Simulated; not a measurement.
# F6AgSnGa2CdS4, PBE: a self-consistent calculation at fixed positions

Program: an electronic-structure code (development build), plane waves with its own PAW datasets. The cell is a stack of two films. It was generated, and needn't be a real material.

## Input

Lengths are in Å, energies in eV and positions fractional. Keys for the starting density, mixing and convergence are left out.

```yaml
crystal:
  lattice:
    - [5.683769, -0.085817, -0.054427]
    - [-2.337552, -4.737225, -0.014513]
    - [-0.100447, 0.084325, 10.646195]
  atoms:
    - { symbol: F, position: [0.282363, 0.95793, 0.056213] }
    - { symbol: F, position: [0.237354, 0.316247, 0.250726] }
    - { symbol: F, position: [0.86817, 0.324101, 0.043527] }
    - { symbol: F, position: [0.640688, 0.985148, 0.265156] }
    - { symbol: F, position: [0.548221, 0.610957, 0.043864] }
    - { symbol: F, position: [0.973697, 0.666917, 0.247051] }
    - { symbol: Ag, position: [0.254069, 0.633711, 0.147145] }
    - { symbol: Sn, position: [0.947186, 0.004162, 0.354888] }
    - { symbol: Ga, position: [0.403155, 0.150935, 0.726864] }
    - { symbol: Ga, position: [0.026098, 0.426432, 0.858945] }
    - { symbol: Cd, position: [0.180738, 0.527217, 0.462879] }
    - { symbol: S, position: [0.075964, 0.730043, 0.676418] }
    - { symbol: S, position: [0.727837, 0.034168, 0.778832] }
    - { symbol: S, position: [0.329338, 0.307284, 0.930805] }
    - { symbol: S, position: [0.493254, 0.441933, 0.54002] }
kpoints:
  mp_grid: { grid: [4, 4, 2], shift: [0.5, 0.5, 0.0] }
magnetization:
  spin_polarized: false
scf:
  occupations: { method: fermi_dirac }
  lower_state_search: "off"
hamiltonian:
  pseudopotentials: { kind: paw }
  xc: pbe
basis:
  ecutwfc: 420
```

## Result

- Free energy: -37888.3876 eV per cell, -2525.8925 eV per atom (its zero depends on the PAW datasets)
- Energy extrapolated to zero smearing: -37888.2901 eV per cell
- Valence electrons: 145
- k-points at the start of the run: 16
- Spin: not polarised

Electrons near each atom are the smooth valence density's integral over a sphere (radii in Å: F 0.96, Ag 1.40, Sn 1.40, Ga 1.40, Cd 1.40, S 1.32). The spheres may overlap, only waves up to 11 Å⁻¹ are summed, and the values aren't ionic charges.

| Atom | Electrons |
|---|---|
| F 1 | 6.65 |
| F 2 | 6.73 |
| F 3 | 6.62 |
| F 4 | 6.71 |
| F 5 | 6.62 |
| F 6 | 6.69 |
| Ag 7 | 18.43 |
| Sn 8 | 12.34 |
| Ga 9 | 12.19 |
| Ga 10 | 12.19 |
| Cd 11 | 18.86 |
| S 12 | 5.28 |
| S 13 | 5.35 |
| S 14 | 5.26 |
| S 15 | 5.41 |

Long-wave Fourier components of the smooth valence density, as its integral over the cell times exp(-iG·r), in electrons:

| h k l | d, Å | Re | Im |
|---|---|---|---|
| 0 0 1 | 10.644 | 7.67 | -19.8 |
| 0 0 2 | 5.322 | -8.28 | -0.40 |
| 1 0 0 | 5.134 | 15.4 | -37.5 |
| 0 1 0 | 4.771 | -22.3 | -1.42 |
| 1 0 -1 | 4.668 | 0.36 | 12.2 |
| 1 -1 0 | 4.621 | -18.7 | 23.0 |
| 1 0 1 | 4.582 | -14.1 | -8.97 |
| 0 1 -1 | 4.379 | -23.7 | -5.10 |
| 0 1 1 | 4.329 | 18.5 | 2.61 |
| 1 -1 -1 | 4.249 | -32.0 | 0.63 |
| 1 -1 1 | 4.229 | 9.50 | -5.20 |
| 1 0 -2 | 3.740 | 11.3 | -28.6 |
| 1 0 2 | 3.652 | -12.7 | 15.8 |
| 0 1 -2 | 3.580 | -41.2 | -1.33 |

This state isn't known to be the ground state.
